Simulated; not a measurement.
# B4Ir4Eu2, a composed functional: a self-consistent calculation at fixed positions

Program: an electronic-structure code (development build), plane waves with its own PAW datasets. The cell is strained, with displaced atoms. It was generated, and needn't be a real material.

## Input

Lengths are in Å, energies in eV and positions fractional. Keys for the starting density, mixing and convergence are left out.

```yaml
crystal:
  lattice:
    - [0.023768, 4.65394, 2.885073]
    - [-0.02765, -4.824793, 3.150502]
    - [5.086683, 0.114792, -3.021232]
  atoms:
    - { symbol: B, position: [0.709555, 0.797554, 0.238255] }
    - { symbol: B, position: [0.050988, 0.451658, 0.260486] }
    - { symbol: B, position: [0.318428, 0.211643, 0.748621] }
    - { symbol: B, position: [0.951168, 0.563379, 0.744796] }
    - { symbol: Ir, position: [0.744345, 0.482987, 0.985239] }
    - { symbol: Ir, position: [0.996002, 0.739504, 0.5127] }
    - { symbol: Ir, position: [0.255963, 0.500553, 0.020038] }
    - { symbol: Ir, position: [0.000109, 0.244997, 0.488116] }
    - { symbol: Eu, position: [0.364507, 0.131677, 0.252657] }
    - { symbol: Eu, position: [0.623567, 0.863105, 0.751335] }
kpoints:
  mp_grid: { grid: [4, 4, 4], shift: [0.5, 0.0, 0.0] }
magnetization:
  spin_polarized: false
scf:
  occupations: { method: fermi_dirac }
  lower_state_search: standard
hamiltonian:
  pseudopotentials: { kind: paw }
  xc: { exchange: r2scan, correlation: pbe }
basis:
  ecutwfc: 500
```

## Result

- Free energy: -65964.1146 eV per cell, -6596.4115 eV per atom (its zero depends on the PAW datasets)
- Energy extrapolated to zero smearing: -65963.9918 eV per cell
- Valence electrons: 114
- k-points at the start of the run: 32
- Spin: not polarised

Electrons near each atom are the smooth valence density's integral over a sphere (radii in Å: B 1.15, Ir 1.40, Eu 1.40). The spheres may overlap, only waves up to 11 Å⁻¹ are summed, and the values aren't ionic charges.

| Atom | Electrons |
|---|---|
| B 1 | 3.27 |
| B 2 | 3.44 |
| B 3 | 3.31 |
| B 4 | 3.36 |
| Ir 5 | 16.65 |
| Ir 6 | 16.57 |
| Ir 7 | 16.51 |
| Ir 8 | 16.50 |
| Eu 9 | 14.72 |
| Eu 10 | 14.71 |

Long-wave Fourier components of the smooth valence density, as its integral over the cell times exp(-iG·r), in electrons:

| h k l | d, Å | Re | Im |
|---|---|---|---|
| 0 0 1 | 5.085 | -0.27 | -0.39 |
| 1 -1 0 | 4.734 | 1.79 | -0.26 |
| 0 1 -1 | 4.657 | -7.51 | -0.92 |
| 0 1 0 | 4.631 | -13.1 | -0.98 |
| 1 0 0 | 4.467 | 10.7 | -0.25 |
| 1 0 -1 | 4.449 | -8.82 | 1.10 |
| 1 -1 1 | 3.484 | -13.1 | -0.41 |
| 1 -1 -1 | 3.445 | 12.8 | 0.98 |
| 1 1 -1 | 3.014 | 1.69 | 0.07 |
| 0 1 -2 | 2.852 | -32.7 | -2.21 |
| 0 1 1 | 2.834 | -31.7 | -0.68 |
| 1 0 1 | 2.805 | -32.9 | -0.55 |
| 1 0 -2 | 2.792 | 32.0 | 1.01 |
| 1 -2 1 | 2.763 | 3.30 | -1.69 |

This state isn't known to be the ground state.
